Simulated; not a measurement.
# Cs2NaVCl6, PBE: a self-consistent calculation at fixed positions

Program: an electronic-structure code (development build), plane waves with its own PAW datasets. The cell is strained, with displaced atoms. It was generated, and needn't be a real material.

## Input

Lengths are in Å, energies in eV and positions fractional. Keys for the starting density, mixing and convergence are left out.

```yaml
crystal:
  lattice:
    - [0.029285, 5.104842, 5.159792]
    - [5.08678, 0.014263, 5.174814]
    - [5.10827, 5.141354, -0.007227]
  atoms:
    - { symbol: Cs, position: [0.257276, 0.252299, 0.254576] }
    - { symbol: Cs, position: [0.717979, 0.763872, 0.757754] }
    - { symbol: Na, position: [0.512531, 0.483192, 0.519519] }
    - { symbol: V, position: [0.011804, 0.986269, 0.987324] }
    - { symbol: Cl, position: [0.243078, 0.775684, 0.782343] }
    - { symbol: Cl, position: [0.786609, 0.192341, 0.797498] }
    - { symbol: Cl, position: [0.739806, 0.224591, 0.251261] }
    - { symbol: Cl, position: [0.256353, 0.76406, 0.198462] }
    - { symbol: Cl, position: [0.781698, 0.753524, 0.229572] }
    - { symbol: Cl, position: [0.219414, 0.259345, 0.772653] }
kpoints:
  mp_grid: { grid: [3, 3, 3], shift: [0.0, 0.0, 0.5] }
magnetization:
  spin_polarized: false
scf:
  occupations: { method: fermi_dirac }
hamiltonian:
  pseudopotentials: { kind: paw }
  xc: pbe
basis:
  ecutwfc: 420
```

## Result

- Free energy: -22232.8528 eV per cell, -2223.2853 eV per atom (its zero depends on the PAW datasets)
- Energy extrapolated to zero smearing: -22232.6732 eV per cell
- Valence electrons: 82
- k-points at the start of the run: 14
- Spin: not polarised

Electrons near each atom are the smooth valence density's integral over a sphere (radii in Å: Cs 1.40, Na 1.40, V 1.40, Cl 1.28). The spheres may overlap, only waves up to 11 Å⁻¹ are summed, and the values aren't ionic charges.

| Atom | Electrons |
|---|---|
| Cs 1 | 6.69 |
| Cs 2 | 6.70 |
| Na 3 | 8.25 |
| V 4 | 12.55 |
| Cl 5 | 6.36 |
| Cl 6 | 6.35 |
| Cl 7 | 6.24 |
| Cl 8 | 6.27 |
| Cl 9 | 6.25 |
| Cl 10 | 6.24 |

Long-wave Fourier components of the smooth valence density, as the integral over the cell of the density times exp(-iG·r), in electrons:

| h k l | d, Å | Re | Im |
|---|---|---|---|
| 0 0 1 | 5.941 | 9.78 | 1.65 |
| 1 1 1 | 5.930 | 10.0 | 1.45 |
| 0 1 0 | 5.907 | 7.99 | 0.42 |
| 1 0 0 | 5.884 | 4.91 | -0.47 |
| 1 1 0 | 5.171 | 17.8 | 1.14 |
| 1 0 1 | 5.116 | 18.7 | -1.38 |
| 0 1 1 | 5.083 | 17.9 | 5.01 |
| 0 1 -1 | 3.645 | 16.9 | 1.85 |
| 2 1 1 | 3.629 | 15.7 | 1.01 |
| 1 2 1 | 3.628 | 16.3 | 3.83 |
| 1 1 2 | 3.624 | 17.1 | 0.26 |
| 1 0 -1 | 3.622 | 15.8 | -2.90 |
| 1 -1 0 | 3.588 | 15.9 | 0.29 |
| 1 1 -1 | 3.115 | 1.54 | -1.67 |

This state isn't known to be the ground state.
